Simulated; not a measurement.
# V4P4Na4O20, PBE: a self-consistent calculation at fixed positions

Program: an electronic-structure code (development build), plane waves with its own PAW datasets. The cell is a slab in vacuum. It was generated, and needn't be a real material.

## Input

Lengths are in Å, energies in eV and positions fractional. Keys for the starting density, mixing and convergence are left out.

```yaml
crystal:
  lattice:
    - [7.174581, 0.0, 0.0]
    - [-2.737054, 5.841637, 0.0]
    - [0.0, 0.0, 32.58733686]
  atoms:
    - { symbol: V, position: [0.05068, 0.784783, 0.41051635] }
    - { symbol: V, position: [0.061205, 0.798315, 0.66668674] }
    - { symbol: V, position: [0.977653, 0.261866, 0.28081516] }
    - { symbol: V, position: [0.999264, 0.295089, 0.538806] }
    - { symbol: P, position: [0.264351, 0.279042, 0.45287401] }
    - { symbol: P, position: [0.289119, 0.319673, 0.71180832] }
    - { symbol: P, position: [0.748306, 0.751146, 0.3268629] }
    - { symbol: P, position: [0.795974, 0.816553, 0.58389479] }
    - { symbol: Na, position: [0.734514, 0.274325, 0.44750372] }
    - { symbol: Na, position: [0.762871, 0.312735, 0.7058224] }
    - { symbol: Na, position: [0.291524, 0.763849, 0.32141793] }
    - { symbol: Na, position: [0.322912, 0.795429, 0.57805823] }
    - { symbol: O, position: [0.762491, 0.765617, 0.38895413] }
    - { symbol: O, position: [0.787245, 0.798802, 0.6465898] }
    - { symbol: O, position: [0.256978, 0.254232, 0.26212886] }
    - { symbol: O, position: [0.274437, 0.291017, 0.51792041] }
    - { symbol: O, position: [0.151361, 0.878919, 0.35124277] }
    - { symbol: O, position: [0.15917, 0.899827, 0.61042206] }
    - { symbol: O, position: [0.891206, 0.195652, 0.48154684] }
    - { symbol: O, position: [0.916721, 0.215058, 0.73916248] }
    - { symbol: O, position: [0.10928, 0.092069, 0.42684307] }
    - { symbol: O, position: [0.140349, 0.131892, 0.68237871] }
    - { symbol: O, position: [0.913237, 0.942689, 0.29822103] }
    - { symbol: O, position: [0.936601, 0.977457, 0.55561992] }
    - { symbol: O, position: [0.878699, 0.6748, 0.46262104] }
    - { symbol: O, position: [0.910396, 0.699423, 0.72002814] }
    - { symbol: O, position: [0.145109, 0.375292, 0.33455634] }
    - { symbol: O, position: [0.167506, 0.401691, 0.58787629] }
    - { symbol: O, position: [0.917125, 0.458702, 0.39015259] }
    - { symbol: O, position: [0.937553, 0.469194, 0.64661075] }
    - { symbol: O, position: [0.101782, 0.571771, 0.26083752] }
    - { symbol: O, position: [0.116662, 0.598516, 0.51800601] }
kpoints:
  mp_grid: { grid: [3, 3, 1], shift: [0.0, 0.5, 0.0] }
magnetization:
  spin_polarized: false
scf:
  occupations: { method: fermi_dirac }
  lower_state_search: "off"
hamiltonian:
  pseudopotentials: { kind: paw }
  xc: pbe
efield:
  axis: 3
  dipole_correction: true
  amplitude: -0.22
basis:
  ecutwfc: 420
```

## Result

- Free energy: -31932.0085 eV per cell, -997.8753 eV per atom (its zero depends on the PAW datasets)
- Energy extrapolated to zero smearing: -31931.5996 eV per cell
- Valence electrons: 228
- k-points at the start of the run: 5
- Spin: not polarised

Electrons near each atom are the smooth valence density's integral over a sphere (radii in Å: V 1.40, P 1.39, Na 1.40, O 0.95). The spheres may overlap, only waves up to 11 Å⁻¹ are summed, and the values aren't ionic charges.

| Atom | Electrons |
|---|---|
| V 1 | 12.30 |
| V 2 | 12.33 |
| V 3 | 12.14 |
| V 4 | 12.58 |
| P 5 | 5.39 |
| P 6 | 4.98 |
| P 7 | 5.00 |
| P 8 | 5.90 |
| Na 9 | 8.86 |
| Na 10 | 8.79 |
| Na 11 | 8.93 |
| Na 12 | 8.61 |
| O 13 | 5.41 |
| O 14 | 5.43 |
| O 15 | 5.26 |
| O 16 | 5.39 |
| O 17 | 5.49 |
| O 18 | 5.51 |
| O 19 | 5.51 |
| O 20 | 5.31 |
| O 21 | 5.85 |
| O 22 | 5.73 |
| O 23 | 5.73 |
| O 24 | 5.93 |
| O 25 | 5.35 |
| O 26 | 5.38 |
| O 27 | 5.32 |
| O 28 | 5.39 |
| O 29 | 5.36 |
| O 30 | 5.36 |
| O 31 | 5.39 |
| O 32 | 5.40 |

Long-wave Fourier components of the smooth valence density, as its integral over the cell times exp(-iG·r), in electrons:

| h k l | d, Å | Re | Im |
|---|---|---|---|
| 0 0 1 | 32.587 | -142 | -4.65 |
| 0 0 2 | 16.294 | -6.19 | -0.23 |
| 0 0 3 | 10.862 | 48.6 | 4.91 |
| 0 0 4 | 8.147 | 6.01 | 0.69 |
| 0 0 5 | 6.518 | -31.1 | -6.02 |
| 1 0 0 | 6.497 | 108 | -16.0 |
| 1 0 1 | 6.371 | -78.0 | 8.64 |
| 1 0 -1 | 6.371 | -52.4 | 11.4 |
| 1 0 2 | 6.035 | -11.3 | -0.02 |
| 1 0 -2 | 6.035 | -0.13 | 1.03 |
| 0 1 0 | 5.842 | -2.78 | -1.38 |
| 0 1 1 | 5.750 | 0.62 | -1.15 |
| 0 1 -1 | 5.750 | -0.53 | -6.07 |
| 1 -1 0 | 5.713 | -1.99 | 0.59 |

This state isn't known to be the ground state.
